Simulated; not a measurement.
# Se4VRe2, r2SCAN: a self-consistent calculation at fixed positions

Program: an electronic-structure code (development build), plane waves with its own PAW datasets. The cell is a known structure type with other elements put in, at an estimated volume. It was generated, and needn't be a real material.

## Input

Lengths are in Å, energies in eV and positions fractional. Keys for the starting density, mixing and convergence are left out.

```yaml
crystal:
  lattice:
    - [0.0, 3.378349, 0.0]
    - [6.210691, 0.0, 0.0]
    - [-2.796085, 1.689174, -6.083826]
  atoms:
    - { symbol: Se, position: [0.3675, 0.9726, 0.265] }
    - { symbol: Se, position: [0.6325, 0.0274, 0.735] }
    - { symbol: V, position: [0.0, 0.0, 0.0] }
    - { symbol: Se, position: [0.8938, 0.4493, 0.2124] }
    - { symbol: Se, position: [0.1062, 0.5507, 0.7876] }
    - { symbol: Re, position: [0.2561, 0.6904, 0.4878] }
    - { symbol: Re, position: [0.7439, 0.3096, 0.5122] }
kpoints:
  mp_grid: { grid: [6, 3, 3], shift: [0.0, 0.0, 0.0] }
magnetization:
  spin_polarized: false
scf:
  occupations: { method: tetrahedron }
  lower_state_search: "off"
hamiltonian:
  pseudopotentials: { kind: paw }
  xc: r2scan
basis:
  ecutwfc: 500
```

## Result

- Free energy: -46592.1579 eV per cell, -6656.0226 eV per atom (its zero depends on the PAW datasets)
- Valence electrons: 107
- k-points at the start of the run: 28
- Spin: not polarised

Electrons near each atom are the smooth valence density's integral over a sphere (radii in Å: Se 1.40, V 1.40, Re 1.40). The spheres may overlap, only waves up to 11 Å⁻¹ are summed, and the values aren't ionic charges.

| Atom | Electrons |
|---|---|
| Se 1 | 15.25 |
| Se 2 | 15.25 |
| V 3 | 12.33 |
| Se 4 | 15.33 |
| Se 5 | 15.33 |
| Re 6 | 13.71 |
| Re 7 | 13.71 |

Long-wave Fourier components of the smooth valence density, as its integral over the cell times exp(-iG·r), in electrons:

| h k l | d, Å | Re | Im |
|---|---|---|---|
| 0 0 1 | 6.084 | -9.96 | 0.00 |
| 0 1 0 | 5.643 | 3.13 | 0.00 |
| 0 1 -1 | 5.416 | 13.3 | 0.00 |
| 0 1 1 | 3.476 | 6.92 | 0.00 |
| 0 1 -2 | 3.318 | 6.07 | 0.00 |
| 1 0 1 | 3.255 | 10.7 | 0.00 |
| 1 0 0 | 3.255 | 10.7 | 0.00 |
| 0 2 -1 | 3.101 | 3.64 | 0.00 |
| 0 0 2 | 3.042 | -16.1 | 0.00 |
| 1 1 0 | 2.967 | 0.13 | 0.00 |
| 1 -1 1 | 2.967 | 0.14 | 0.00 |
| 0 2 0 | 2.822 | 33.2 | 0.00 |
| 0 2 -2 | 2.708 | -41.8 | 0.00 |
| 1 1 1 | 2.692 | -40.4 | 0.00 |

This state isn't known to be the ground state.
